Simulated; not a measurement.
# TiC, a composed functional: a self-consistent calculation at fixed positions

Program: an electronic-structure code (development build), plane waves with its own PAW datasets. The cell is strained, with displaced atoms. It was generated, and needn't be a real material.

## Input

Lengths are in Å, energies in eV and positions fractional. Keys for the starting density, mixing and convergence are left out.

```yaml
crystal:
  lattice:
    - [0.075693, 2.134664, 2.066992]
    - [2.19456, -0.035325, 2.178011]
    - [2.18705, 2.238173, -0.027816]
  atoms:
    - { symbol: Ti, position: [0.502437, 0.495123, 0.514493], spin: 1.0 }
    - { symbol: C, position: [0.987993, 0.986501, 0.00463] }
kpoints:
  mp_grid: { grid: [5, 4, 4], shift: [0, 0, 0] }
magnetization:
  spin_polarized: true
scf:
  occupations: { method: fermi_dirac }
hamiltonian:
  pseudopotentials: { kind: paw }
  xc: { preset: r2scan0, exx: 0.38 }
basis:
  ecutwfc: 500
```

## Result

The hybrid ran on the mesh above. Its free energy and density were then corrected to a 7×7×7 mesh, by adding the change that an r2SCAN run showed between the two meshes.

- Free energy: -2755.6882 eV per cell, -1377.8441 eV per atom (its zero depends on the PAW datasets)
- Valence electrons: 16
- k-points at the start of the run: 42
- Spin: collinear, with every site's spin moment under 0.01 μB

Electrons near each atom are the smooth valence density's integral over a sphere (radii in Å: Ti 1.40, C 1.06). The spheres may overlap, only waves up to 11 Å⁻¹ are summed, and the values aren't ionic charges.

| Atom | Electrons |
|---|---|
| Ti 1 | 11.45 |
| C 2 | 3.99 |

Long-wave Fourier components of the smooth valence density, as its integral over the cell times exp(-iG·r), in electrons:

| h k l | d, Å | Re | Im |
|---|---|---|---|
| 0 1 0 | 2.557 | -4.24 | -0.02 |
| 0 0 1 | 2.543 | -4.19 | 0.51 |
| 1 1 1 | 2.502 | -4.17 | 0.72 |
| 1 0 0 | 2.387 | -4.04 | 0.23 |
| 1 0 1 | 2.200 | 6.83 | -0.49 |
| 0 1 1 | 2.151 | 6.60 | -0.22 |
| 1 1 0 | 2.132 | 6.48 | 0.32 |
| 0 1 -1 | 1.583 | 3.77 | 0.46 |
| 1 1 2 | 1.564 | 3.65 | -0.47 |
| 1 2 1 | 1.546 | 3.56 | -0.03 |
| 1 -1 0 | 1.513 | 3.43 | -0.14 |
| 1 0 -1 | 1.484 | 3.25 | 0.26 |
| 2 1 1 | 1.484 | 3.25 | -0.17 |
| 1 0 2 | 1.352 | -2.09 | 0.47 |

This state isn't known to be the ground state.
